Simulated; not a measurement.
# AgSr, a composed functional: a self-consistent calculation at fixed positions

Program: an electronic-structure code (development build), plane waves with its own PAW datasets. The cell is a known structure type with other elements put in, then strained and with its atoms displaced. It was generated, and needn't be a real material.

## Input

Lengths are in Å, energies in eV and positions fractional. Keys for the starting density, mixing and convergence are left out.

```yaml
crystal:
  lattice:
    - [3.821231, 0.009688, -0.013307]
    - [0.009688, 3.844347, 0.015841]
    - [-0.013307, 0.015841, 3.85582]
  atoms:
    - { symbol: Ag, position: [0.929392, 0.954291, 0.945403] }
    - { symbol: Sr, position: [0.510996, 0.54279, 0.464836] }
kpoints:
  mp_grid: { grid: [5, 5, 5], shift: [0.0, 0.5, 0.5] }
magnetization:
  spin_polarized: false
scf:
  occupations: { method: cold, width: 0.0686 }
  lower_state_search: "off"
hamiltonian:
  pseudopotentials: { kind: paw }
  xc: { exchange: r2scan, correlation: pbe }
basis:
  ecutwfc: 500
```

## Result

- Free energy: -11158.2147 eV per cell, -5579.1073 eV per atom (its zero depends on the PAW datasets)
- Energy extrapolated to zero smearing: -11158.2151 eV per cell
- Valence electrons: 29
- k-points at the start of the run: 63
- Spin: not polarised

Electrons near each atom are the smooth valence density's integral over a sphere (radii in Å: Ag 1.40, Sr 1.40). The spheres may overlap, only waves up to 11 Å⁻¹ are summed, and the values aren't ionic charges.

| Atom | Electrons |
|---|---|
| Ag 1 | 18.08 |
| Sr 2 | 8.07 |

Long-wave Fourier components of the smooth valence density, as its integral over the cell times exp(-iG·r), in electrons:

| h k l | d, Å | Re | Im |
|---|---|---|---|
| 0 0 1 | 3.856 | 8.14 | 3.67 |
| 0 1 0 | 3.844 | 8.44 | 5.76 |
| 1 0 0 | 3.821 | 7.39 | 6.71 |
| 0 1 1 | 2.734 | 13.5 | 6.73 |
| 1 0 -1 | 2.724 | 15.5 | 0.02 |
| 1 1 0 | 2.717 | 12.5 | 6.46 |
| 0 1 -1 | 2.711 | 15.2 | -2.54 |
| 1 0 1 | 2.705 | 12.2 | 8.85 |
| 1 -1 0 | 2.703 | 15.5 | 2.61 |
| 1 -1 -1 | 2.225 | 6.34 | -1.70 |
| 1 1 1 | 2.222 | 1.51 | 8.69 |
| 1 1 -1 | 2.220 | 6.22 | 5.19 |
| 1 -1 1 | 2.202 | 5.57 | 3.30 |
| 0 0 2 | 1.928 | 8.04 | 5.94 |

This state isn't known to be the ground state.
